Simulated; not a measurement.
# La2Ni2O6, PBE +U: a self-consistent calculation at fixed positions

Program: an electronic-structure code (development build), plane waves with its own PAW datasets. The cell is a known structure type with other elements put in, at an estimated volume. It was generated, and needn't be a real material.

## Input

Lengths are in Å, energies in eV and positions fractional. Keys for the starting density, mixing and convergence are left out.

```yaml
crystal:
  lattice:
    - [2.804017, 1.618898, 4.544178]
    - [-2.804017, 1.618898, 4.544178]
    - [0.0, -3.237797, 4.544178]
  atoms:
    - { symbol: La, position: [0.25, 0.25, 0.25] }
    - { symbol: La, position: [0.75, 0.75, 0.75] }
    - { symbol: Ni, position: [0.0, 0.0, 0.0], spin: 2.0 }
    - { symbol: Ni, position: [0.5, 0.5, 0.5], spin: 2.0 }
    - { symbol: O, position: [0.30786, 0.19204, 0.75] }
    - { symbol: O, position: [0.75, 0.30786, 0.19204] }
    - { symbol: O, position: [0.19204, 0.75, 0.30786] }
    - { symbol: O, position: [0.69214, 0.80796, 0.25] }
    - { symbol: O, position: [0.25, 0.69214, 0.80796] }
    - { symbol: O, position: [0.80796, 0.25, 0.69214] }
kpoints:
  mp_grid: { grid: [4, 4, 4], shift: [0.5, 0.5, 0.5] }
magnetization:
  spin_polarized: true
scf:
  occupations: { method: fermi_dirac, width: 0.0198 }
hamiltonian:
  pseudopotentials: { kind: paw }
  xc: pbe
  hubbard:
    projectors: all-electron-ortho-atomic
    sites: [{ species: Ni, l: d, u_eff: 6.03 }]
    double_counting: amf
basis:
  ecutwfc: 420
```

## Result

- Free energy: -27594.4180 eV per cell, -2759.4418 eV per atom (its zero depends on the PAW datasets)
- Energy extrapolated to zero smearing: -27594.4175 eV per cell
- Valence electrons: 94
- k-points at the start of the run: 32 (the crystal's symmetry wasn't imposed)
- Spin: collinear
- Total spin moment of the cell: about 0.0 μB

Electrons near each atom are the smooth valence density's integral over a sphere (radii in Å: La 1.40, Ni 1.38, O 0.95). The spheres may overlap, only waves up to 11 Å⁻¹ are summed, and the values aren't ionic charges. The spin moments are the program's own, from other spheres that don't overlap.

| Atom | Electrons | Spin moment, μB |
|---|---|---|
| La 1 | 8.11 | 0.00 |
| La 2 | 8.11 | 0.00 |
| Ni 3 | 17.89 | 0.01 |
| Ni 4 | 17.88 | 0.01 |
| O 5 | 5.64 | -0.05 |
| O 6 | 5.64 | -0.05 |
| O 7 | 5.64 | 0.09 |
| O 8 | 5.64 | -0.05 |
| O 9 | 5.64 | -0.05 |
| O 10 | 5.64 | 0.09 |

Long-wave Fourier components of the smooth valence density, as its integral over the cell times exp(-iG·r), in electrons:

| h k l | d, Å | Re | Im |
|---|---|---|---|
| 1 1 1 | 4.544 | 0.02 | 0.00 |
| 1 0 1 | 3.955 | 26.9 | 0.00 |
| 0 1 1 | 3.955 | 26.9 | 0.00 |
| 1 1 0 | 3.955 | 26.9 | 0.00 |
| 1 -1 0 | 2.804 | 23.2 | 0.00 |
| 0 1 -1 | 2.804 | 23.2 | 0.00 |
| 1 0 -1 | 2.804 | 23.2 | 0.00 |
| 2 1 1 | 2.790 | 25.3 | 0.00 |
| 1 2 1 | 2.790 | 25.3 | 0.00 |
| 1 1 2 | 2.790 | 25.3 | 0.00 |
| 0 2 1 | 2.386 | 10.3 | 0.00 |
| 2 0 1 | 2.386 | -10.3 | 0.00 |
| 0 1 2 | 2.386 | -10.3 | 0.00 |
| 1 0 2 | 2.386 | 10.3 | 0.00 |

This state isn't known to be the ground state.
